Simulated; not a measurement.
# SmPd2Ga2, PBE +U: a self-consistent calculation at fixed positions

Program: an electronic-structure code (development build), plane waves with its own PAW datasets. The cell is strained, with displaced atoms. It was generated, and needn't be a real material.

## Input

Lengths are in Å, energies in eV and positions fractional. Keys for the starting density, mixing and convergence are left out.

```yaml
crystal:
  lattice:
    - [0.002316, 4.280369, 0.032879]
    - [4.273148, 0.002316, 0.028604]
    - [2.102413, 2.100744, -5.2529]
  atoms:
    - { symbol: Sm, position: [0.889254, 0.9612, 0.058323], spin: 5.0 }
    - { symbol: Pd, position: [0.767074, 0.170143, 0.478313], spin: 1.0 }
    - { symbol: Pd, position: [0.239526, 0.706056, 0.499869], spin: 1.0 }
    - { symbol: Ga, position: [0.447758, 0.338475, 0.240536] }
    - { symbol: Ga, position: [0.667769, 0.612569, 0.759005] }
kpoints:
  mp_grid: { grid: [5, 5, 4], shift: [0.5, 0.5, 0.0] }
magnetization:
  spin_polarized: true
scf:
  occupations: { method: fermi_dirac }
hamiltonian:
  pseudopotentials: { kind: paw }
  xc: pbe
  hubbard:
    projectors: all-electron-ortho-atomic
    sites:
      - { species: Pd, l: d, u_eff: 0.58 }
      - { species: Sm, l: f, u_eff: 7.1 }
basis:
  ecutwfc: 420
```

## Result

- Free energy: -29757.0352 eV per cell, -5951.4070 eV per atom (its zero depends on the PAW datasets)
- Energy extrapolated to zero smearing: -29756.9850 eV per cell
- Valence electrons: 78
- k-points at the start of the run: 51
- Spin: collinear
- Total spin moment of the cell: about 6.2 μB

Electrons near each atom are the smooth valence density's integral over a sphere (radii in Å: Sm 1.40, Pd 1.40, Ga 1.40). The spheres may overlap, only waves up to 11 Å⁻¹ are summed, and the values aren't ionic charges. The spin moments are the program's own, from other spheres that don't overlap.

| Atom | Electrons | Spin moment, μB |
|---|---|---|
| Sm 1 | 13.96 | 5.78 |
| Pd 2 | 17.49 | 0.01 |
| Pd 3 | 17.43 | 0.01 |
| Ga 4 | 12.51 | 0.01 |
| Ga 5 | 12.33 | 0.01 |

Long-wave Fourier components of the smooth valence density, as its integral over the cell times exp(-iG·r), in electrons:

| h k l | d, Å | Re | Im |
|---|---|---|---|
| 0 0 1 | 5.283 | -17.7 | -6.72 |
| 1 0 0 | 3.988 | -4.07 | 12.7 |
| 0 1 0 | 3.980 | 0.26 | 1.77 |
| 1 0 1 | 3.946 | -3.28 | 8.55 |
| 0 1 1 | 3.943 | -9.86 | -6.10 |
| 1 1 1 | 3.025 | 4.15 | -8.90 |
| 1 -1 0 | 3.022 | 2.53 | 4.12 |
| 1 0 -1 | 2.740 | 10.1 | 3.75 |
| 0 1 -1 | 2.736 | 17.9 | 6.15 |
| 0 1 2 | 2.700 | 20.9 | 0.38 |
| 1 0 2 | 2.699 | 17.9 | -4.56 |
| 1 1 0 | 2.649 | 24.4 | 13.8 |
| 0 0 2 | 2.641 | 9.44 | -2.43 |
| 1 -1 -1 | 2.625 | 26.3 | -5.46 |

This state isn't known to be the ground state. An open f shell has many self-consistent states, and a run often ends in a higher one.
